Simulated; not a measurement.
# Y4Mo2, HSE06: a self-consistent calculation at fixed positions

Program: an electronic-structure code (development build), plane waves with its own PAW datasets. The cell is a known structure type with other elements put in, at an estimated volume. It was generated, and needn't be a real material.

## Input

Lengths are in Å, energies in eV and positions fractional. Keys for the starting density, mixing and convergence are left out.

```yaml
crystal:
  lattice:
    - [0.0, 4.439911, 4.439911]
    - [4.439911, 0.0, 4.439911]
    - [4.439911, 4.439911, 0.0]
  atoms:
    - { symbol: "Y", position: [0.625, 0.625, 0.625] }
    - { symbol: "Y", position: [0.125, 0.625, 0.625] }
    - { symbol: "Y", position: [0.625, 0.625, 0.125] }
    - { symbol: "Y", position: [0.625, 0.125, 0.625] }
    - { symbol: Mo, position: [0.0, 0.0, 0.0] }
    - { symbol: Mo, position: [0.25, 0.25, 0.25] }
kpoints:
  mp_grid: { grid: [2, 2, 2], shift: [0, 0, 0] }
magnetization:
  spin_polarized: false
scf:
  occupations: { method: fermi_dirac, width: 0.0101 }
hamiltonian:
  pseudopotentials: { kind: paw }
  xc: hse06
basis:
  ecutwfc: 420
```

## Result

The hybrid ran on the mesh above. Its free energy and density were then corrected to a 4×4×4 mesh, by adding the change that a PBE run showed between the two meshes.

- Free energy: -25310.6900 eV per cell, -4218.4483 eV per atom (its zero depends on the PAW datasets)
- Valence electrons: 72
- k-points at the start of the run: 3
- Spin: not polarised

Electrons near each atom are the smooth valence density's integral over a sphere (radii in Å: Y 1.40, Mo 1.40). The spheres may overlap, only waves up to 11 Å⁻¹ are summed, and the values aren't ionic charges.

| Atom | Electrons |
|---|---|
| Y 1 | 8.93 |
| Y 2 | 8.93 |
| Y 3 | 8.93 |
| Y 4 | 8.93 |
| Mo 5 | 11.98 |
| Mo 6 | 11.98 |

Long-wave Fourier components of the smooth valence density, as its integral over the cell times exp(-iG·r), in electrons:

| h k l | d, Å | Re | Im |
|---|---|---|---|
| 0 0 1 | 5.127 | -0.27 | 0.27 |
| 0 1 0 | 5.127 | -0.27 | 0.27 |
| 1 0 0 | 5.127 | -0.27 | 0.27 |
| 1 1 1 | 5.127 | -0.27 | -0.27 |
| 1 2 1 | 3.139 | 16.0 | 0.00 |
| 2 1 1 | 3.139 | 16.0 | 0.00 |
| 0 1 -1 | 3.139 | 16.0 | 0.00 |
| 1 0 -1 | 3.139 | 16.0 | 0.00 |
| 1 1 2 | 3.139 | 16.0 | 0.00 |
| 1 -1 0 | 3.139 | 16.0 | 0.00 |
| 1 1 -1 | 2.677 | 12.9 | -12.9 |
| 1 2 0 | 2.677 | 12.9 | 12.9 |
| 1 2 2 | 2.677 | 12.9 | -12.9 |
| 2 1 0 | 2.677 | 12.9 | 12.9 |

This state isn't known to be the ground state.
